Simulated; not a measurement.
# In2Yb10Ni4, r2SCAN: a self-consistent calculation at fixed positions

Program: an electronic-structure code (development build), plane waves with its own PAW datasets. The cell is a known structure type with other elements put in, then strained and with its atoms displaced. It was generated, and needn't be a real material.

## Input

Lengths are in Å, energies in eV and positions fractional. Keys for the starting density, mixing and convergence are left out.

```yaml
crystal:
  lattice:
    - [-0.040054, 7.383575, 0.009054]
    - [7.372452, -0.040054, -0.006268]
    - [3.671693, 3.663825, -6.372149]
  atoms:
    - { symbol: In, position: [0.243519, 0.269154, 0.518303] }
    - { symbol: In, position: [0.726025, 0.76175, 0.485163] }
    - { symbol: Yb, position: [0.802616, 0.293121, 0.732289] }
    - { symbol: Yb, position: [0.28743, 0.470999, 0.742304] }
    - { symbol: Yb, position: [0.50124, 0.981111, 0.720033] }
    - { symbol: Yb, position: [0.002745, 0.784258, 0.706324] }
    - { symbol: Yb, position: [0.675321, 0.515668, 0.311266] }
    - { symbol: Yb, position: [0.204621, 0.688736, 0.250883] }
    - { symbol: Yb, position: [0.028017, 0.209287, 0.284695] }
    - { symbol: Yb, position: [0.524103, 0.016129, 0.283383] }
    - { symbol: Ni, position: [0.885974, 0.387081, 0.964982] }
    - { symbol: Ni, position: [0.377642, 0.125872, 0.988848] }
    - { symbol: Ni, position: [0.135298, 0.61609, 0.014223] }
    - { symbol: Ni, position: [0.634109, 0.860487, 0.980067] }
    - { symbol: Yb, position: [0.999565, 0.01266, 0.998263] }
    - { symbol: Yb, position: [0.480123, 0.502208, 0.985065] }
kpoints:
  mp_grid: { grid: [3, 3, 3], shift: [0.0, 0.0, 0.5] }
magnetization:
  spin_polarized: false
scf:
  occupations: { method: fermi_dirac }
  lower_state_search: standard
hamiltonian:
  pseudopotentials: { kind: paw }
  xc: r2scan
basis:
  ecutwfc: 500
```

## Result

- Free energy: -172666.1327 eV per cell, -10791.6333 eV per atom (its zero depends on the PAW datasets)
- Energy extrapolated to zero smearing: -172665.6605 eV per cell
- Valence electrons: 338
- k-points at the start of the run: 14
- Spin: not polarised

Electrons near each atom are the smooth valence density's integral over a sphere (radii in Å: In 1.40, Yb 1.40, Ni 1.38). The spheres may overlap, only waves up to 11 Å⁻¹ are summed, and the values aren't ionic charges.

| Atom | Electrons |
|---|---|
| In 1 | 11.77 |
| In 2 | 11.82 |
| Yb 3 | 22.21 |
| Yb 4 | 22.29 |
| Yb 5 | 22.23 |
| Yb 6 | 22.13 |
| Yb 7 | 22.11 |
| Yb 8 | 22.22 |
| Yb 9 | 22.15 |
| Yb 10 | 22.11 |
| Ni 11 | 17.80 |
| Ni 12 | 17.74 |
| Ni 13 | 17.86 |
| Ni 14 | 17.72 |
| Yb 15 | 22.19 |
| Yb 16 | 22.26 |

Long-wave Fourier components of the smooth valence density, as its integral over the cell times exp(-iG·r), in electrons:

| h k l | d, Å | Re | Im |
|---|---|---|---|
| 1 0 0 | 6.396 | -2.42 | -6.31 |
| 0 1 1 | 6.386 | 3.16 | -1.07 |
| 1 0 1 | 6.382 | -1.31 | -9.21 |
| 0 1 0 | 6.377 | -6.98 | -2.18 |
| 0 0 1 | 6.373 | 56.7 | 9.26 |
| 1 -1 0 | 5.245 | -18.4 | 17.4 |
| 1 1 1 | 5.189 | -12.4 | 2.25 |
| 1 -1 -1 | 4.056 | -7.29 | 13.2 |
| 1 -1 1 | 4.044 | -5.19 | 2.38 |
| 1 1 0 | 4.025 | -6.87 | 5.17 |
| 1 1 2 | 4.023 | 16.0 | -10.1 |
| 2 0 1 | 3.692 | -15.1 | 13.1 |
| 1 0 -1 | 3.687 | 6.29 | -12.2 |
| 0 2 1 | 3.686 | -11.5 | -8.44 |

This state isn't known to be the ground state.
